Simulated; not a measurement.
# Rh3PrB, PBE: a self-consistent calculation at fixed positions

Program: an electronic-structure code (development build), plane waves with its own PAW datasets. The cell is a known structure type with other elements put in, at an estimated volume. It was generated, and needn't be a real material.

## Input

Lengths are in Å, energies in eV and positions fractional. Keys for the starting density, mixing and convergence are left out.

```yaml
crystal:
  lattice:
    - [4.19587298, 0.0, 0.0]
    - [0.0, 4.19587298, 0.0]
    - [0.0, 0.0, 4.19587298]
  atoms:
    - { symbol: Rh, position: [0.0, 0.5, 0.5] }
    - { symbol: Rh, position: [0.5, 0.0, 0.5] }
    - { symbol: Rh, position: [0.5, 0.5, 0.0] }
    - { symbol: Pr, position: [0.0, 0.0, 0.0] }
    - { symbol: B, position: [0.5, 0.5, 0.5] }
kpoints:
  mp_grid: { grid: [4, 4, 4], shift: [0.5, 0.5, 0.5] }
magnetization:
  spin_polarized: true
scf:
  occupations: { method: fermi_dirac }
hamiltonian:
  pseudopotentials: { kind: paw }
  xc: pbe
basis:
  ecutwfc: 420
```

## Result

- Free energy: -26302.7239 eV per cell, -5260.5448 eV per atom (its zero depends on the PAW datasets)
- Energy extrapolated to zero smearing: -26302.6030 eV per cell
- Valence electrons: 67
- k-points at the start of the run: 4
- Spin: collinear
- Total spin moment of the cell: about 1.5 μB

Electrons near each atom are the smooth valence density's integral over a sphere (radii in Å: Rh 1.40, Pr 1.40, B 1.15). The spheres may overlap, only waves up to 11 Å⁻¹ are summed, and the values aren't ionic charges. The spin moments are the program's own, from other spheres that don't overlap.

| Atom | Electrons | Spin moment, μB |
|---|---|---|
| Rh 1 | 16.50 | -0.10 |
| Rh 2 | 16.50 | -0.10 |
| Rh 3 | 16.50 | -0.10 |
| Pr 4 | 10.58 | 1.74 |
| B 5 | 3.40 | 0.00 |

Long-wave Fourier components of the smooth valence density, as its integral over the cell times exp(-iG·r), in electrons:

| h k l | d, Å | Re | Im |
|---|---|---|---|
| 0 0 1 | 4.196 | -7.09 | 0.00 |
| 0 1 0 | 4.196 | -7.09 | 0.00 |
| 1 0 0 | 4.196 | -7.09 | 0.00 |
| 0 1 1 | 2.967 | -3.82 | 0.00 |
| 0 1 -1 | 2.967 | -3.82 | 0.00 |
| 1 0 1 | 2.967 | -3.82 | 0.00 |
| 1 0 -1 | 2.967 | -3.82 | 0.00 |
| 1 1 0 | 2.967 | -3.82 | 0.00 |
| 1 -1 0 | 2.967 | -3.82 | 0.00 |
| 1 1 1 | 2.422 | 28.8 | 0.00 |
| 1 1 -1 | 2.422 | 28.8 | 0.00 |
| 1 -1 1 | 2.422 | 28.8 | 0.00 |
| 1 -1 -1 | 2.422 | 28.8 | 0.00 |
| 0 0 2 | 2.098 | 24.7 | 0.00 |

This state isn't known to be the ground state. An open f shell has many self-consistent states, and a run often ends in a higher one.
